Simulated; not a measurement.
# Ru4Nb2Al2, r2SCAN: a self-consistent calculation at fixed positions

Program: an electronic-structure code (development build), plane waves with its own PAW datasets. The cell is a crystal's, with a point defect. It was generated, and needn't be a real material.

## Input

Lengths are in Å, energies in eV and positions fractional. Keys for the starting density, mixing and convergence are left out.

```yaml
crystal:
  lattice:
    - [-3.104337, -0.001172, 3.130343]
    - [3.120954, -0.003606, 3.14696]
    - [-0.002435, 6.167643, -0.004778]
  atoms:
    - { symbol: Ru, position: [0.005985, 0.496896, 0.243734] }
    - { symbol: Ru, position: [0.512848, 0.98862, 0.730793] }
    - { symbol: Nb, position: [0.994865, 0.503079, 0.753752] }
    - { symbol: Ru, position: [0.507743, 0.00645, 0.241705] }
    - { symbol: Al, position: [0.00176, 0.009168, 0.007883] }
    - { symbol: Al, position: [0.520753, 0.485608, 0.495711] }
    - { symbol: Nb, position: [0.989683, 0.015945, 0.500951] }
    - { symbol: Ru, position: [0.491771, 0.50165, 0.995916] }
kpoints:
  mp_grid: { grid: [4, 4, 3], shift: [0.5, 0.0, 0.5] }
magnetization:
  spin_polarized: false
scf:
  occupations: { method: gaussian, width: 0.1537 }
  lower_state_search: "off"
hamiltonian:
  pseudopotentials: { kind: paw }
  xc: r2scan
basis:
  ecutwfc: 500
```

## Result

- Free energy: -33772.8854 eV per cell, -4221.6107 eV per atom (its zero depends on the PAW datasets)
- Energy extrapolated to zero smearing: -33772.8434 eV per cell
- Valence electrons: 96
- k-points at the start of the run: 24
- Spin: not polarised

Electrons near each atom are the smooth valence density's integral over a sphere (radii in Å: Ru 1.40, Nb 1.40, Al 1.40). The spheres may overlap, only waves up to 11 Å⁻¹ are summed, and the values aren't ionic charges.

| Atom | Electrons |
|---|---|
| Ru 1 | 15.26 |
| Ru 2 | 15.29 |
| Nb 3 | 11.60 |
| Ru 4 | 15.25 |
| Al 5 | 2.44 |
| Al 6 | 2.49 |
| Nb 7 | 11.61 |
| Ru 8 | 15.22 |

Long-wave Fourier components of the smooth valence density, as the integral over the cell of the density times exp(-iG·r), in electrons:

| h k l | d, Å | Re | Im |
|---|---|---|---|
| 0 0 1 | 6.168 | 2.95 | -2.92 |
| 0 1 0 | 4.432 | -0.07 | -0.72 |
| 1 0 0 | 4.409 | -6.17 | 1.61 |
| 0 1 -1 | 3.602 | -17.0 | -1.83 |
| 0 1 1 | 3.596 | -20.3 | 3.52 |
| 1 0 -1 | 3.587 | -14.8 | 1.86 |
| 1 0 1 | 3.586 | -16.8 | -4.56 |
| 1 1 0 | 3.139 | -18.9 | 1.17 |
| 1 -1 0 | 3.113 | -18.8 | 3.50 |
| 0 0 2 | 3.084 | -18.4 | -3.46 |
| 1 1 -1 | 2.799 | 1.95 | -2.46 |
| 1 1 1 | 2.796 | 3.86 | 3.70 |
| 1 -1 1 | 2.780 | 2.50 | 2.68 |
| 1 -1 -1 | 2.778 | 3.45 | -3.71 |

This state isn't known to be the ground state.
